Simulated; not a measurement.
# Ti3Si4, a composed functional: a self-consistent calculation at fixed positions

Program: an electronic-structure code (development build), plane waves with its own PAW datasets. The cell is a known structure type with other elements put in, then strained and with its atoms displaced. It was generated, and needn't be a real material.

## Input

Lengths are in Å, energies in eV and positions fractional. Keys for the starting density, mixing and convergence are left out.

```yaml
crystal:
  lattice:
    - [0.063606, 0.063121, 3.488534]
    - [3.801108, 0.039752, 0.067012]
    - [1.957878, 8.58483, -1.561662]
  atoms:
    - { symbol: Ti, position: [0.166844, 0.895991, 0.302771] }
    - { symbol: Ti, position: [0.809223, 0.156643, 0.623375] }
    - { symbol: Ti, position: [0.530836, 0.94949, 0.005057] }
    - { symbol: Si, position: [0.927501, 0.521946, 0.892311] }
    - { symbol: Si, position: [0.059681, 0.411261, 0.103575] }
    - { symbol: Si, position: [0.33951, 0.596402, 0.755285] }
    - { symbol: Si, position: [0.637032, 0.402072, 0.238153] }
kpoints:
  mp_grid: { grid: [4, 3, 1], shift: [0, 0, 0] }
magnetization:
  spin_polarized: false
scf:
  occupations: { method: fermi_dirac }
hamiltonian:
  pseudopotentials: { kind: paw }
  xc:
    exchange: pbe
    correlation: pbe
    exx: { coeff: 0.347, omega: 0.118 }
basis:
  ecutwfc: 420
```

## Result

The hybrid ran on the mesh above. Its free energy and density were then corrected to a 5×5×2 mesh, by adding the change that a PBE run showed between the two meshes.

- Free energy: -10038.3704 eV per cell, -1434.0529 eV per atom (its zero depends on the PAW datasets)
- Valence electrons: 52
- k-points at the start of the run: 7
- Spin: not polarised

Electrons near each atom are the smooth valence density's integral over a sphere (radii in Å: Ti 1.40, Si 1.40). The spheres may overlap, only waves up to 11 Å⁻¹ are summed, and the values aren't ionic charges.

| Atom | Electrons |
|---|---|
| Ti 1 | 10.93 |
| Ti 2 | 10.43 |
| Ti 3 | 11.00 |
| Si 4 | 4.65 |
| Si 5 | 4.91 |
| Si 6 | 3.93 |
| Si 7 | 4.12 |

Long-wave Fourier components of the smooth valence density, as its integral over the cell times exp(-iG·r), in electrons:

| h k l | d, Å | Re | Im |
|---|---|---|---|
| 0 0 1 | 8.591 | 5.35 | -3.07 |
| 0 0 2 | 4.296 | -1.19 | -4.28 |
| 0 1 1 | 3.725 | 6.72 | 1.78 |
| 0 1 0 | 3.694 | 13.1 | 0.10 |
| 1 0 0 | 3.439 | 0.07 | 1.93 |
| 1 0 -1 | 3.393 | 0.90 | 0.06 |
| 0 1 2 | 3.195 | -6.00 | -2.54 |
| 0 1 -1 | 3.137 | -6.43 | 8.06 |
| 1 0 1 | 3.025 | -17.8 | -2.44 |
| 1 0 -2 | 2.932 | -17.6 | 6.38 |
| 0 0 3 | 2.864 | 16.3 | 8.13 |
| 1 1 0 | 2.615 | 5.44 | -2.24 |
| 0 1 3 | 2.574 | 15.4 | 6.39 |
| 1 1 1 | 2.530 | -16.7 | -2.26 |

This state isn't known to be the ground state.
